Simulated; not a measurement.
# B3BiO6, r2SCAN: a self-consistent calculation at fixed positions

Program: an electronic-structure code (development build), plane waves with its own PAW datasets. The cell is a slab in vacuum. It was generated, and needn't be a real material.

## Input

Lengths are in Å, energies in eV and positions fractional. Keys for the starting density, mixing and convergence are left out.

```yaml
crystal:
  lattice:
    - [7.018713, 0.0, 0.0]
    - [1.692379, -6.071109, 0.0]
    - [0.0, 0.0, 18.78147595]
  atoms:
    - { symbol: B, position: [0.138966, 0.488416, 0.54325678] }
    - { symbol: B, position: [0.387797, 0.295159, 0.45257359] }
    - { symbol: B, position: [0.881625, 0.694408, 0.45412075] }
    - { symbol: Bi, position: [0.137493, 0.993397, 0.46735489] }
    - { symbol: O, position: [0.48713, 0.459071, 0.45518237] }
    - { symbol: O, position: [0.772174, 0.541992, 0.45543579] }
    - { symbol: O, position: [0.925648, 0.124175, 0.54309468] }
    - { symbol: O, position: [0.338916, 0.867391, 0.54742641] }
    - { symbol: O, position: [0.038557, 0.67081, 0.49773787] }
    - { symbol: O, position: [0.218056, 0.31524, 0.49465497] }
kpoints:
  mp_grid: { grid: [3, 3, 1], shift: [0.0, 0.0, 0.0] }
magnetization:
  spin_polarized: false
scf:
  occupations: { method: fermi_dirac }
  lower_state_search: "off"
hamiltonian:
  pseudopotentials: { kind: paw }
  xc: r2scan
efield:
  axis: 3
  dipole_correction: true
basis:
  ecutwfc: 500
```

## Result

- Free energy: -16277.6521 eV per cell, -1627.7652 eV per atom (its zero depends on the PAW datasets)
- Energy extrapolated to zero smearing: -16277.5212 eV per cell
- Valence electrons: 60
- k-points at the start of the run: 5
- Spin: not polarised

Electrons near each atom are the smooth valence density's integral over a sphere (radii in Å: B 1.15, Bi 1.40, O 0.95). The spheres may overlap, only waves up to 11 Å⁻¹ are summed, and the values aren't ionic charges.

| Atom | Electrons |
|---|---|
| B 1 | 3.51 |
| B 2 | 3.93 |
| B 3 | 4.23 |
| Bi 4 | 12.89 |
| O 5 | 5.61 |
| O 6 | 5.62 |
| O 7 | 5.42 |
| O 8 | 5.41 |
| O 9 | 6.02 |
| O 10 | 6.01 |

Long-wave Fourier components of the smooth valence density, as the integral over the cell of the density times exp(-iG·r), in electrons:

| h k l | d, Å | Re | Im |
|---|---|---|---|
| 0 0 1 | 18.782 | -57.6 | -3.98 |
| 0 0 2 | 9.391 | 50.7 | 7.35 |
| 1 0 0 | 6.761 | 13.3 | -15.1 |
| 1 0 1 | 6.361 | -12.5 | 15.2 |
| 1 0 -1 | 6.361 | -13.6 | 14.2 |
| 0 0 3 | 6.261 | -40.7 | -9.70 |
| 0 1 0 | 6.071 | 0.60 | 0.35 |
| 0 1 1 | 5.777 | -0.69 | 2.54 |
| 0 1 -1 | 5.777 | -0.39 | -3.17 |
| 1 0 2 | 5.487 | 11.3 | -14.5 |
| 1 0 -2 | 5.487 | 13.2 | -12.6 |
| 1 1 0 | 5.276 | 7.14 | -8.35 |
| 0 1 2 | 5.098 | 0.64 | -5.15 |
| 0 1 -2 | 5.098 | 0.10 | 5.55 |

This state isn't known to be the ground state.
